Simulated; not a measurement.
# Co2Te2Ag5Br5, PBE: a self-consistent calculation at fixed positions

Program: an electronic-structure code (development build), plane waves with its own PAW datasets. The cell is a stack of two films. It was generated, and needn't be a real material.

## Input

Lengths are in Å, energies in eV and positions fractional. Keys for the starting density, mixing and convergence are left out.

```yaml
crystal:
  lattice:
    - [3.892992, -0.012096, -0.062489]
    - [0.014334, -4.591409, 0.001052]
    - [-0.274823, -0.003905, 17.303591]
  atoms:
    - { symbol: Co, position: [0.781031, 0.918018, 0.036123] }
    - { symbol: Co, position: [0.78798, 0.385922, 0.031499] }
    - { symbol: Te, position: [0.335951, 0.128926, 0.102039] }
    - { symbol: Te, position: [0.792851, 0.65319, 0.178358] }
    - { symbol: Ag, position: [0.966964, 0.023171, 0.307771] }
    - { symbol: Ag, position: [0.468682, 0.4922, 0.462165] }
    - { symbol: Ag, position: [0.988895, 0.0217, 0.605693] }
    - { symbol: Ag, position: [0.462883, 0.544084, 0.740906] }
    - { symbol: Ag, position: [0.940048, 0.034895, 0.903416] }
    - { symbol: Br, position: [0.494526, 0.522394, 0.315582] }
    - { symbol: Br, position: [0.977531, 0.034637, 0.467922] }
    - { symbol: Br, position: [0.489041, 0.472239, 0.6091] }
    - { symbol: Br, position: [0.008301, 0.033753, 0.755117] }
    - { symbol: Br, position: [0.494142, 0.556496, 0.896753] }
kpoints:
  mp_grid: { grid: [5, 4, 1], shift: [0.0, 0.0, 0.0] }
magnetization:
  spin_polarized: false
scf:
  occupations: { method: fermi_dirac }
  lower_state_search: "off"
hamiltonian:
  pseudopotentials: { kind: paw }
  xc: pbe
basis:
  ecutwfc: 420
```

## Result

- Free energy: -76078.7531 eV per cell, -5434.1967 eV per atom (its zero depends on the PAW datasets)
- Energy extrapolated to zero smearing: -76078.5991 eV per cell
- Valence electrons: 196
- k-points at the start of the run: 11
- Spin: not polarised

Electrons near each atom are the smooth valence density's integral over a sphere (radii in Å: Co 1.39, Te 1.40, Ag 1.40, Br 1.40). The spheres may overlap, only waves up to 11 Å⁻¹ are summed, and the values aren't ionic charges.

| Atom | Electrons |
|---|---|
| Co 1 | 17.05 |
| Co 2 | 16.76 |
| Te 3 | 14.25 |
| Te 4 | 14.06 |
| Ag 5 | 17.88 |
| Ag 6 | 18.01 |
| Ag 7 | 18.08 |
| Ag 8 | 18.08 |
| Ag 9 | 18.02 |
| Br 10 | 6.14 |
| Br 11 | 6.20 |
| Br 12 | 6.31 |
| Br 13 | 6.15 |
| Br 14 | 6.07 |

Long-wave Fourier components of the smooth valence density, as its integral over the cell times exp(-iG·r), in electrons:

| h k l | d, Å | Re | Im |
|---|---|---|---|
| 0 0 1 | 17.297 | 18.0 | -3.95 |
| 0 0 2 | 8.649 | 18.2 | -14.4 |
| 0 0 3 | 5.766 | 15.5 | -13.2 |
| 0 1 0 | 4.591 | 14.3 | -6.10 |
| 0 1 1 | 4.438 | 14.8 | -6.96 |
| 0 1 -1 | 4.437 | 12.7 | 2.26 |
| 0 0 4 | 4.324 | 6.14 | -14.2 |
| 0 1 2 | 4.056 | 6.91 | -16.2 |
| 0 1 -2 | 4.054 | 6.88 | -14.7 |
| 1 0 0 | 3.892 | 13.1 | 31.6 |
| 1 0 -1 | 3.823 | -2.36 | 34.8 |
| 1 0 1 | 3.771 | 21.5 | 22.6 |
| 0 1 3 | 3.593 | 16.9 | 23.3 |
| 1 0 -2 | 3.592 | -3.68 | 13.9 |

This state isn't known to be the ground state.
